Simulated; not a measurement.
# Sb2Mn2Ce, a composed functional: a self-consistent calculation at fixed positions

Program: an electronic-structure code (development build), plane waves with its own PAW datasets. The cell is a known structure type with other elements put in, at an estimated volume. It was generated, and needn't be a real material.

## Input

Lengths are in Å, energies in eV and positions fractional. Keys for the starting density, mixing and convergence are left out.

```yaml
crystal:
  lattice:
    - [4.485994, 0.0, 0.0]
    - [-2.242997, 3.884989, 0.0]
    - [0.0, 0.0, 7.519194]
  atoms:
    - { symbol: Sb, position: [0.3333, 0.6667, 0.26] }
    - { symbol: Sb, position: [0.6667, 0.3333, 0.74] }
    - { symbol: Mn, position: [0.3333, 0.6667, 0.62] }
    - { symbol: Mn, position: [0.6667, 0.3333, 0.38] }
    - { symbol: Ce, position: [0.0, 0.0, 0.0] }
kpoints:
  mp_grid: { grid: [5, 5, 3], shift: [0.0, 0.0, 0.0] }
magnetization:
  spin_polarized: false
scf:
  occupations: { method: cold, width: 0.018 }
  lower_state_search: standard
hamiltonian:
  pseudopotentials: { kind: paw }
  xc: { exchange: r2scan, correlation: pbe }
basis:
  ecutwfc: 500
```

## Result

- Free energy: -27390.8706 eV per cell, -5478.1741 eV per atom (its zero depends on the PAW datasets)
- Energy extrapolated to zero smearing: -27390.8704 eV per cell
- Valence electrons: 72
- k-points at the start of the run: 24
- Spin: not polarised

Electrons near each atom are the smooth valence density's integral over a sphere (radii in Å: Sb 1.40, Mn 1.40, Ce 1.40). The spheres may overlap, only waves up to 11 Å⁻¹ are summed, and the values aren't ionic charges.

| Atom | Electrons |
|---|---|
| Sb 1 | 13.26 |
| Sb 2 | 13.26 |
| Mn 3 | 14.15 |
| Mn 4 | 14.15 |
| Ce 5 | 9.20 |

Long-wave Fourier components of the smooth valence density, as its integral over the cell times exp(-iG·r), in electrons:

| h k l | d, Å | Re | Im |
|---|---|---|---|
| 0 0 1 | 7.519 | -12.2 | 0.00 |
| 1 0 0 | 3.885 | -16.2 | 0.00 |
| 0 1 0 | 3.885 | -16.2 | 0.00 |
| 1 -1 0 | 3.885 | -16.2 | 0.00 |
| 0 0 2 | 3.760 | -13.3 | 0.00 |
| 1 0 1 | 3.451 | 10.5 | 0.00 |
| 1 0 -1 | 3.451 | 18.0 | 0.00 |
| 0 1 1 | 3.451 | 18.0 | 0.00 |
| 0 1 -1 | 3.451 | 10.5 | 0.00 |
| 1 -1 1 | 3.451 | 18.0 | 0.00 |
| 1 -1 -1 | 3.451 | 10.5 | 0.00 |
| 1 0 2 | 2.702 | -3.77 | 0.00 |
| 1 0 -2 | 2.702 | 26.1 | 0.00 |
| 0 1 2 | 2.702 | 26.1 | 0.00 |

This state isn't known to be the ground state.
